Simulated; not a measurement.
# Sc2Cd6, r2SCAN: a self-consistent calculation at fixed positions

Program: an electronic-structure code (development build), plane waves with its own PAW datasets. The cell is a known structure type with other elements put in, at an estimated volume, with no exact symmetry. It was generated, and needn't be a real material.

## Input

Lengths are in Å, energies in eV and positions fractional. Keys for the starting density, mixing and convergence are left out.

```yaml
crystal:
  lattice:
    - [3.15028438, 5.37071356, 0.13309594]
    - [-3.18453723, 5.39049012, 0.05843091]
    - [0.05724348, 0.0847765, 4.63572528]
  atoms:
    - { symbol: Sc, position: [0.32545, 0.327663, 0.233033] }
    - { symbol: Sc, position: [0.66114, 0.676497, 0.724991] }
    - { symbol: Cd, position: [0.826748, 0.850185, 0.261549] }
    - { symbol: Cd, position: [0.182519, 0.651703, 0.750154] }
    - { symbol: Cd, position: [0.338529, 0.820663, 0.263032] }
    - { symbol: Cd, position: [0.165007, 0.16451, 0.719485] }
    - { symbol: Cd, position: [0.844934, 0.320808, 0.239151] }
    - { symbol: Cd, position: [0.654599, 0.16177, 0.749555] }
kpoints:
  mp_grid: { grid: [4, 4, 4], shift: [0.5, 0.0, 0.5] }
magnetization:
  spin_polarized: false
scf:
  occupations: { method: fermi_dirac, width: 0.1444 }
  lower_state_search: "off"
hamiltonian:
  pseudopotentials: { kind: paw }
  xc: r2scan
basis:
  ecutwfc: 500
```

## Result

- Free energy: -53891.7983 eV per cell, -6736.4748 eV per atom (its zero depends on the PAW datasets)
- Energy extrapolated to zero smearing: -53891.6575 eV per cell
- Valence electrons: 142
- k-points at the start of the run: 32
- Spin: not polarised

Electrons near each atom are the smooth valence density's integral over a sphere (radii in Å: Sc 1.40, Cd 1.40). The spheres may overlap, only waves up to 11 Å⁻¹ are summed, and the values aren't ionic charges.

| Atom | Electrons |
|---|---|
| Sc 1 | 9.54 |
| Sc 2 | 9.51 |
| Cd 3 | 18.91 |
| Cd 4 | 18.91 |
| Cd 5 | 18.93 |
| Cd 6 | 18.92 |
| Cd 7 | 18.89 |
| Cd 8 | 18.93 |

Long-wave Fourier components of the smooth valence density, as its integral over the cell times exp(-iG·r), in electrons:

| h k l | d, Å | Re | Im |
|---|---|---|---|
| 0 1 0 | 5.474 | 10.1 | -1.39 |
| 1 0 0 | 5.441 | 6.03 | -1.82 |
| 1 1 0 | 5.378 | 8.17 | 1.31 |
| 0 0 1 | 4.633 | -5.07 | -0.23 |
| 1 0 1 | 3.598 | 14.0 | -1.07 |
| 1 1 1 | 3.574 | -12.0 | 1.25 |
| 0 1 -1 | 3.541 | -15.4 | -0.27 |
| 0 1 1 | 3.532 | 9.53 | -3.92 |
| 1 0 -1 | 3.461 | -14.7 | 4.35 |
| 1 1 -1 | 3.449 | 15.5 | 5.18 |
| 1 -1 0 | 3.167 | -14.5 | 8.48 |
| 1 2 0 | 3.129 | -14.8 | 3.29 |
| 2 1 0 | 3.111 | -14.7 | -4.32 |
| 0 2 0 | 2.737 | -42.2 | -2.52 |

This state isn't known to be the ground state.
